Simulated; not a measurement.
# Li2Nb2O6, r2SCAN: a self-consistent calculation at fixed positions

Program: an electronic-structure code (development build), plane waves with its own PAW datasets. The cell matches entry 2101181 of the Crystallography Open Database, at 0.998 times its volume per atom.

## Input

Lengths are in Å, energies in eV and positions fractional. Keys for the starting density, mixing and convergence are left out.

```yaml
crystal:
  lattice:
    - [2.62522814, 1.51567928, 4.62200439]
    - [-2.62522814, 1.51567928, 4.62200439]
    - [0.0, -3.03134857, 4.62200439]
  atoms:
    - { symbol: Li, position: [0.2875, 0.2875, 0.2875] }
    - { symbol: Li, position: [0.7875, 0.7875, 0.7875] }
    - { symbol: Nb, position: [0.0128, 0.0128, 0.0128] }
    - { symbol: Nb, position: [0.5128, 0.5128, 0.5128] }
    - { symbol: O, position: [0.1409, 0.3626, 0.7464] }
    - { symbol: O, position: [0.7464, 0.1409, 0.3626] }
    - { symbol: O, position: [0.3626, 0.7464, 0.1409] }
    - { symbol: O, position: [0.2464, 0.8626, 0.6409] }
    - { symbol: O, position: [0.8626, 0.6409, 0.2464] }
    - { symbol: O, position: [0.6409, 0.2464, 0.8626] }
kpoints:
  mp_grid: { grid: [4, 4, 4], shift: [0.0, 0.0, 0.0] }
magnetization:
  spin_polarized: false
scf:
  occupations: { method: fermi_dirac }
  lower_state_search: "off"
hamiltonian:
  pseudopotentials: { kind: paw }
  xc: r2scan
basis:
  ecutwfc: 500
```

## Result

- Free energy: -12961.2095 eV per cell, -1296.1209 eV per atom (its zero depends on the PAW datasets)
- Energy extrapolated to zero smearing: -12961.2095 eV per cell
- Valence electrons: 68
- k-points at the start of the run: 13
- Spin: not polarised

Electrons near each atom are the smooth valence density's integral over a sphere (radii in Å: Li 1.40, Nb 1.40, O 0.95). The spheres may overlap, only waves up to 11 Å⁻¹ are summed, and the values aren't ionic charges.

| Atom | Electrons |
|---|---|
| Li 1 | 2.93 |
| Li 2 | 2.93 |
| Nb 3 | 11.99 |
| Nb 4 | 11.99 |
| O 5 | 5.80 |
| O 6 | 5.80 |
| O 7 | 5.80 |
| O 8 | 5.80 |
| O 9 | 5.80 |
| O 10 | 5.80 |

Long-wave Fourier components of the smooth valence density, as its integral over the cell times exp(-iG·r), in electrons:

| h k l | d, Å | Re | Im |
|---|---|---|---|
| 0 1 1 | 3.802 | 17.8 | -0.35 |
| 1 1 0 | 3.802 | 17.8 | -0.35 |
| 1 0 1 | 3.802 | 17.8 | -0.35 |
| 1 1 2 | 2.757 | 8.79 | -6.39 |
| 1 2 1 | 2.757 | 8.79 | -6.39 |
| 2 1 1 | 2.757 | 8.79 | -6.39 |
| 0 1 -1 | 2.625 | 3.52 | 0.00 |
| 1 0 -1 | 2.625 | 3.52 | 0.00 |
| 1 -1 0 | 2.625 | 3.52 | 0.00 |
| 2 2 2 | 2.311 | -14.0 | -1.29 |
| 0 1 2 | 2.283 | 16.3 | 0.05 |
| 0 2 1 | 2.283 | -16.3 | -0.05 |
| 1 0 2 | 2.283 | -16.3 | -0.05 |
| 1 2 0 | 2.283 | 16.3 | 0.05 |

This state isn't known to be the ground state.
